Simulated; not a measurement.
# Lu, a composed functional: a self-consistent calculation at fixed positions

Program: an electronic-structure code (development build), plane waves with its own PAW datasets. The system is an isolated atom, molecule or cluster in a periodic box.

## Input

Lengths are in Å, energies in eV and positions fractional. Keys for the starting density, mixing and convergence are left out.

```yaml
crystal:
  lattice:
    - [11.101378, 0.0, 0.0]
    - [0.0, 9.860967, 0.0]
    - [0.0, 0.0, 11.542991]
  atoms:
    - { symbol: Lu, position: [0.588534, 0.606943, 0.998993] }
kpoints:
  mp_grid: { grid: [1, 1, 1], shift: [0.0, 0.0, 0.0] }
magnetization:
  spin_polarized: false
scf:
  occupations: { method: fermi_dirac }
  lower_state_search: "off"
hamiltonian:
  pseudopotentials: { kind: paw }
  xc: { exchange: r2scan, correlation: pbe }
basis:
  ecutwfc: 500
```

## Result

- Free energy: -14736.2356 eV per cell, -14736.2356 eV per atom (its zero depends on the PAW datasets)
- Energy extrapolated to zero smearing: -14736.0691 eV per cell
- Valence electrons: 25
- k-points at the start of the run: 1
- Spin: not polarised

Electrons near each atom are the smooth valence density's integral over a sphere (radii in Å: Lu 1.40). The spheres may overlap, only waves up to 11 Å⁻¹ are summed, and the values aren't ionic charges.

| Atom | Electrons |
|---|---|
| Lu 1 | 22.68 |

Long-wave Fourier components of the smooth valence density, as its integral over the cell times exp(-iG·r), in electrons:

| h k l | d, Å | Re | Im |
|---|---|---|---|
| 0 0 1 | 11.543 | 24.1 | 0.15 |
| 1 0 0 | 11.101 | -20.4 | 12.7 |
| 0 1 0 | 9.861 | -18.6 | 14.8 |
| 1 0 1 | 8.001 | -19.8 | 12.1 |
| 1 0 -1 | 8.001 | -19.6 | 12.4 |
| 0 1 1 | 7.498 | -18.1 | 14.2 |
| 0 1 -1 | 7.498 | -17.9 | 14.4 |
| 1 1 0 | 7.372 | 7.71 | -21.6 |
| 1 -1 0 | 7.372 | 22.8 | 2.65 |
| 1 1 1 | 6.213 | 7.61 | -20.9 |
| 1 1 -1 | 6.213 | 7.34 | -21.0 |
| 1 -1 1 | 6.213 | 22.1 | 2.71 |
| 1 -1 -1 | 6.213 | 22.1 | 2.43 |
| 0 0 2 | 5.771 | 21.9 | 0.28 |

This state isn't known to be the ground state.
